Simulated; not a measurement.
# Ru3B2Th, PBEsol: a self-consistent calculation at fixed positions

Program: an electronic-structure code (development build), plane waves with its own PAW datasets. The cell matches entry 4331431 of the Crystallography Open Database, at 1.045 times its volume per atom.

## Input

Lengths are in Å, energies in eV and positions fractional. Keys for the starting density, mixing and convergence are left out.

```yaml
crystal:
  lattice:
    - [5.60890531, 0.0, 0.0]
    - [-2.80445266, 4.85745608, 0.0]
    - [0.0, 0.0, 3.11493113]
  atoms:
    - { symbol: Ru, position: [0.5, 0.0, 0.5], spin: 2, spin_axis: [-0.19077, -0.84177, -0.505] }
    - { symbol: Ru, position: [0.5, 0.5, 0.5], spin: 2, spin_axis: [0.23308, -0.91551, -0.3279] }
    - { symbol: Ru, position: [0.0, 0.5, 0.5], spin: 2, spin_axis: [-0.37529, -0.47123, 0.79818] }
    - { symbol: B, position: [0.3333, 0.6667, 0.0] }
    - { symbol: B, position: [0.6666, 0.3333, 0.0] }
    - { symbol: Th, position: [0.0, 0.0, 0.0] }
kpoints:
  mp_grid: { grid: [4, 4, 6], shift: [0.0, 0.0, 0.5] }
magnetization:
  noncollinear: true
  spin_orbit: false
scf:
  occupations: { method: fermi_dirac }
hamiltonian:
  pseudopotentials: { kind: paw }
  xc: pbesol
basis:
  ecutwfc: 420
```

## Result

- Free energy: -30813.9077 eV per cell, -5135.6513 eV per atom (its zero depends on the PAW datasets)
- Energy extrapolated to zero smearing: -30813.8319 eV per cell
- Valence electrons: 66
- k-points at the start of the run: 48
- Spin: spinor wavefunctions, with every site's spin moment under 0.01 μB

Electrons near each atom are the smooth valence density's integral over a sphere (radii in Å: Ru 1.40, B 1.15, Th 1.40). The spheres may overlap, only waves up to 11 Å⁻¹ are summed, and the values aren't ionic charges.

| Atom | Electrons |
|---|---|
| Ru 1 | 15.40 |
| Ru 2 | 15.40 |
| Ru 3 | 15.40 |
| B 4 | 2.97 |
| B 5 | 2.97 |
| Th 6 | 8.65 |

Long-wave Fourier components of the smooth valence density, as its integral over the cell times exp(-iG·r), in electrons:

| h k l | d, Å | Re | Im |
|---|---|---|---|
| 0 1 0 | 4.857 | -7.71 | 0.00 |
| 1 -1 0 | 4.857 | -7.72 | 0.00 |
| 1 0 0 | 4.857 | -7.72 | 0.00 |
| 0 0 1 | 3.115 | -22.9 | 0.00 |
| 1 -2 0 | 2.804 | -3.51 | 0.00 |
| 1 1 0 | 2.804 | -3.51 | 0.00 |
| 2 -1 0 | 2.804 | -3.51 | 0.00 |
| 0 1 1 | 2.622 | 10.1 | 0.00 |
| 0 1 -1 | 2.622 | 10.1 | 0.00 |
| 1 -1 1 | 2.622 | 10.1 | 0.00 |
| 1 -1 -1 | 2.622 | 10.1 | 0.00 |
| 1 0 1 | 2.622 | 10.1 | 0.00 |
| 1 0 -1 | 2.622 | 10.1 | 0.00 |
| 0 2 0 | 2.429 | 24.2 | 0.00 |

This state isn't known to be the ground state.
